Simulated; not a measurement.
# NdS, r2SCAN0: a self-consistent calculation at fixed positions

Program: an electronic-structure code (development build), plane waves with its own PAW datasets. The cell is a known structure type with other elements put in, at an estimated volume. It was generated, and needn't be a real material.

## Input

Lengths are in Å, energies in eV and positions fractional. Keys for the starting density, mixing and convergence are left out.

```yaml
crystal:
  lattice:
    - [0.0, 2.810429, 2.810429]
    - [2.810429, 0.0, 2.810429]
    - [2.810429, 2.810429, 0.0]
  atoms:
    - { symbol: Nd, position: [0.5, 0.5, 0.5], spin: 3.0 }
    - { symbol: S, position: [0.0, 0.0, 0.0] }
kpoints:
  mp_grid: { grid: [3, 3, 3], shift: [0, 0, 0] }
magnetization:
  spin_polarized: true
scf:
  occupations: { method: fermi_dirac, width: 0.1137 }
hamiltonian:
  pseudopotentials: { kind: paw }
  xc: r2scan0
basis:
  ecutwfc: 500
```

## Result

The hybrid ran on the mesh above. Its free energy and density were then corrected to a 6×6×6 mesh, by adding the change that an r2SCAN run showed between the two meshes.

- Free energy: -8254.0035 eV per cell, -4127.0018 eV per atom (its zero depends on the PAW datasets)
- Valence electrons: 20
- Spin: collinear
- Total spin moment of the cell: about 3.4 μB

Electrons near each atom are the smooth valence density's integral over a sphere (radii in Å: Nd 1.40, S 1.32). The spheres may overlap, only waves up to 11 Å⁻¹ are summed, and the values aren't ionic charges. The spin moments are the program's own, from other spheres that don't overlap.

| Atom | Electrons | Spin moment, μB |
|---|---|---|
| Nd 1 | 11.53 | 3.18 |
| S 2 | 5.57 | -0.01 |

Long-wave Fourier components of the smooth valence density, as its integral over the cell times exp(-iG·r), in electrons:

| h k l | d, Å | Re | Im |
|---|---|---|---|
| 0 0 1 | 3.245 | -4.09 | 0.00 |
| 0 1 0 | 3.245 | -4.09 | 0.00 |
| 1 0 0 | 3.245 | -4.12 | 0.00 |
| 1 1 1 | 3.245 | -4.09 | 0.00 |
| 0 1 1 | 2.810 | 8.31 | 0.00 |
| 1 0 1 | 2.810 | 8.31 | 0.00 |
| 1 1 0 | 2.810 | 8.31 | 0.00 |
| 0 1 -1 | 1.987 | 3.84 | 0.00 |
| 1 0 -1 | 1.987 | 3.85 | 0.00 |
| 1 1 2 | 1.987 | 3.84 | 0.00 |
| 1 2 1 | 1.987 | 3.84 | 0.00 |
| 1 -1 0 | 1.987 | 3.85 | 0.00 |
| 2 1 1 | 1.987 | 3.85 | 0.00 |
| 0 1 2 | 1.695 | -1.67 | 0.00 |

This state isn't known to be the ground state. A hybrid can settle in a wrong state on a partly filled d or f shell, so these values are doubtful.
